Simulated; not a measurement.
# Pb2U2, PBE: a self-consistent calculation at fixed positions

Program: an electronic-structure code (development build), plane waves with its own PAW datasets. The cell matches entry 2310899 of the Crystallography Open Database, at 1.042 times its volume per atom.

## Input

Lengths are in Å, energies in eV and positions fractional. Keys for the starting density, mixing and convergence are left out.

```yaml
crystal:
  lattice:
    - [-2.32125154, 2.32125154, 5.33193353]
    - [2.32125154, -2.32125154, 5.33193353]
    - [2.32125154, 2.32125154, -5.33193353]
  atoms:
    - { symbol: Pb, position: [0.5, 0.5, 0.0] }
    - { symbol: Pb, position: [0.25, 0.75, 0.5] }
    - { symbol: U, position: [0.0, 0.0, 0.0] }
    - { symbol: U, position: [0.75, 0.25, 0.5] }
kpoints:
  mp_grid: { grid: [4, 4, 6], shift: [0.5, 0.5, 0.0] }
magnetization:
  spin_polarized: true
scf:
  occupations: { method: fermi_dirac }
hamiltonian:
  pseudopotentials: { kind: paw }
  xc: pbe
basis:
  ecutwfc: 420
```

## Result

- Free energy: -51992.6625 eV per cell, -12998.1656 eV per atom (its zero depends on the PAW datasets)
- Energy extrapolated to zero smearing: -51992.4590 eV per cell
- Valence electrons: 56
- k-points at the start of the run: 32
- Spin: collinear
- Total spin moment of the cell: about 5.9 μB

Electrons near each atom are the smooth valence density's integral over a sphere (radii in Å: Pb 1.40, U 1.40). The spheres may overlap, only waves up to 11 Å⁻¹ are summed, and the values aren't ionic charges. The spin moments are the program's own, from other spheres that don't overlap.

| Atom | Electrons | Spin moment, μB |
|---|---|---|
| Pb 1 | 12.16 | -0.03 |
| Pb 2 | 12.16 | -0.03 |
| U 3 | 10.88 | 2.56 |
| U 4 | 10.88 | 2.56 |

Long-wave Fourier components of the smooth valence density, as the integral over the cell of the density times exp(-iG·r), in electrons:

| h k l | d, Å | Re | Im |
|---|---|---|---|
| 0 1 0 | 4.257 | -1.50 | 1.50 |
| 0 1 -1 | 4.257 | -1.50 | -1.50 |
| 1 0 0 | 4.257 | -1.50 | -1.50 |
| 1 0 -1 | 4.257 | -1.50 | 1.50 |
| 1 2 -2 | 2.822 | -2.17 | 2.17 |
| 1 2 -1 | 2.822 | -2.17 | -2.17 |
| 2 1 -2 | 2.822 | -2.17 | -2.17 |
| 2 1 -1 | 2.822 | -2.17 | 2.17 |
| 0 2 -1 | 2.795 | 23.5 | 0.00 |
| 1 1 0 | 2.795 | 23.5 | 0.00 |
| 1 1 -2 | 2.795 | 23.5 | 0.00 |
| 2 0 -1 | 2.795 | 23.5 | 0.00 |
| 2 2 -2 | 2.666 | 22.0 | 0.00 |
| 1 -1 1 | 2.321 | 17.3 | 0.00 |

This state isn't known to be the ground state. An open f shell has many self-consistent states, and a run often ends in a higher one.
